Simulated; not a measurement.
# S7SiPd2P2Na2, PBE +U: a self-consistent calculation at fixed positions

Program: an electronic-structure code (development build), plane waves with its own PAW datasets. The cell is a crystal's, with a point defect. It was generated, and needn't be a real material.

## Input

Lengths are in Å, energies in eV and positions fractional. Keys for the starting density, mixing and convergence are left out.

```yaml
crystal:
  lattice:
    - [0.237535, 7.351117, 0.100193]
    - [7.240542, 0.237535, 0.015198]
    - [3.726319, 3.710476, -5.774672]
  atoms:
    - { symbol: S, position: [0.283871, 0.487484, 0.736442] }
    - { symbol: S, position: [0.50111, 0.001013, 0.694906] }
    - { symbol: S, position: [0.004034, 0.813263, 0.701273] }
    - { symbol: S, position: [0.809723, 0.300262, 0.716753] }
    - { symbol: Si, position: [0.202931, 0.721975, 0.277795] }
    - { symbol: S, position: [0.025786, 0.231571, 0.263421] }
    - { symbol: S, position: [0.500514, 0.009211, 0.297838] }
    - { symbol: S, position: [0.71335, 0.502802, 0.291376] }
    - { symbol: Pd, position: [0.992899, 0.504367, 0.010881] }
    - { symbol: Pd, position: [0.510365, 0.000403, 0.99785] }
    - { symbol: P, position: [0.252002, 0.742108, 0.509303] }
    - { symbol: P, position: [0.753863, 0.259318, 0.485419] }
    - { symbol: Na, position: [0.241986, 0.26069, 0.500725] }
    - { symbol: Na, position: [0.744266, 0.734556, 0.52574] }
kpoints:
  mp_grid: { grid: [3, 3, 3], shift: [0.5, 0.0, 0.5] }
magnetization:
  spin_polarized: false
scf:
  occupations: { method: gaussian, width: 0.0231 }
  lower_state_search: "off"
hamiltonian:
  pseudopotentials: { kind: paw }
  xc: pbe
  hubbard:
    projectors: all-electron-ortho-atomic
    sites: [{ species: Pd, l: d, u_eff: 2.57 }]
basis:
  ecutwfc: 420
```

## Result

- Free energy: -25381.0264 eV per cell, -1812.9305 eV per atom (its zero depends on the PAW datasets)
- Energy extrapolated to zero smearing: -25381.0254 eV per cell
- Valence electrons: 110
- k-points at the start of the run: 14
- Spin: not polarised

Electrons near each atom are the smooth valence density's integral over a sphere (radii in Å: S 1.32, Si 1.40, Pd 1.40, P 1.39, Na 1.40). The spheres may overlap, only waves up to 11 Å⁻¹ are summed, and the values aren't ionic charges.

| Atom | Electrons |
|---|---|
| S 1 | 5.71 |
| S 2 | 5.50 |
| S 3 | 5.63 |
| S 4 | 5.40 |
| Si 5 | 3.44 |
| S 6 | 5.76 |
| S 7 | 5.49 |
| S 8 | 5.97 |
| Pd 9 | 18.01 |
| Pd 10 | 17.53 |
| P 11 | 5.99 |
| P 12 | 6.06 |
| Na 13 | 8.23 |
| Na 14 | 8.23 |

Eigenvalues of the Hubbard occupation matrices (for one spin):

- Pd 9 4d: 0.68 0.97 0.98 0.98 0.99
- Pd 10 4d: 0.76 0.93 0.98 0.98 0.99

Long-wave Fourier components of the smooth valence density, as its integral over the cell times exp(-iG·r), in electrons:

| h k l | d, Å | Re | Im |
|---|---|---|---|
| 1 0 0 | 6.290 | 0.59 | 2.67 |
| 0 1 0 | 6.152 | -1.18 | -2.37 |
| 0 1 1 | 6.136 | -3.16 | 1.33 |
| 1 0 1 | 6.134 | 1.67 | 0.23 |
| 0 0 1 | 5.831 | 0.28 | 2.21 |
| 1 1 1 | 5.325 | -34.5 | 4.45 |
| 1 -1 0 | 4.990 | -32.3 | 0.16 |
| 1 1 0 | 3.977 | -37.3 | -1.93 |
| 1 1 2 | 3.889 | -33.4 | 4.47 |
| 1 -1 -1 | 3.823 | -33.0 | -0.07 |
| 1 -1 1 | 3.760 | -34.4 | 1.65 |
| 2 0 1 | 3.669 | 36.9 | -2.44 |
| 0 2 1 | 3.615 | 37.1 | -3.16 |
| 1 0 -1 | 3.475 | -0.19 | 1.05 |

This state isn't known to be the ground state.
